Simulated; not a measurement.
# Ge2Zn2P3, r2SCAN: a self-consistent calculation at fixed positions

Program: an electronic-structure code (development build), plane waves with its own PAW datasets. The cell is a crystal's, with a point defect. It was generated, and needn't be a real material.

## Input

Lengths are in Å, energies in eV and positions fractional. Keys for the starting density, mixing and convergence are left out.

```yaml
crystal:
  lattice:
    - [0.003183, 5.287027, 0.07498]
    - [5.479663, 0.003183, 0.055788]
    - [2.686452, 2.571224, -5.388967]
  atoms:
    - { symbol: Ge, position: [0.475956, 0.486996, 0.998567] }
    - { symbol: Ge, position: [0.244464, 0.830556, 0.477871] }
    - { symbol: Zn, position: [0.0801, 0.952388, 0.022324] }
    - { symbol: Zn, position: [0.763441, 0.260117, 0.504304] }
    - { symbol: P, position: [0.372673, 0.406513, 0.721572] }
    - { symbol: P, position: [0.678972, 0.116367, 0.25898] }
    - { symbol: P, position: [0.145213, 0.613324, 0.229206] }
kpoints:
  mp_grid: { grid: [4, 4, 4], shift: [0.0, 0.0, 0.0] }
magnetization:
  spin_polarized: false
scf:
  occupations: { method: tetrahedron }
  lower_state_search: "off"
hamiltonian:
  pseudopotentials: { kind: paw }
  xc: r2scan
total_charge: -2
basis:
  ecutwfc: 500
```

## Result

- Free energy: -17518.8434 eV per cell, -2502.6919 eV per atom (its zero depends on the PAW datasets)
- Valence electrons: 69
- k-points at the start of the run: 36
- Spin: not polarised

Electrons near each atom are the smooth valence density's integral over a sphere (radii in Å: Ge 1.40, Zn 1.40, P 1.39). The spheres may overlap, only waves up to 11 Å⁻¹ are summed, and the values aren't ionic charges.

| Atom | Electrons |
|---|---|
| Ge 1 | 13.32 |
| Ge 2 | 13.01 |
| Zn 3 | 11.80 |
| Zn 4 | 11.60 |
| P 5 | 4.75 |
| P 6 | 4.76 |
| P 7 | 5.32 |

Long-wave Fourier components of the smooth valence density, as its integral over the cell times exp(-iG·r), in electrons:

| h k l | d, Å | Re | Im |
|---|---|---|---|
| 0 0 1 | 5.452 | -0.36 | -6.44 |
| 0 1 0 | 4.936 | 0.11 | 0.26 |
| 0 1 1 | 4.856 | -3.29 | -2.32 |
| 1 0 0 | 4.809 | -3.20 | -10.3 |
| 1 0 1 | 4.705 | -3.20 | -9.46 |
| 1 1 1 | 3.805 | 2.38 | 3.80 |
| 1 -1 0 | 3.803 | -3.77 | -9.34 |
| 1 1 0 | 3.171 | 36.6 | 0.66 |
| 1 -1 -1 | 3.127 | 33.1 | -6.56 |
| 1 -1 1 | 3.110 | 31.4 | 5.30 |
| 1 1 2 | 3.072 | 35.1 | -10.8 |
| 0 1 -1 | 3.057 | -8.66 | 5.65 |
| 1 0 -1 | 3.034 | -2.31 | -1.60 |
| 0 1 2 | 3.001 | 1.55 | 2.18 |

This state isn't known to be the ground state.
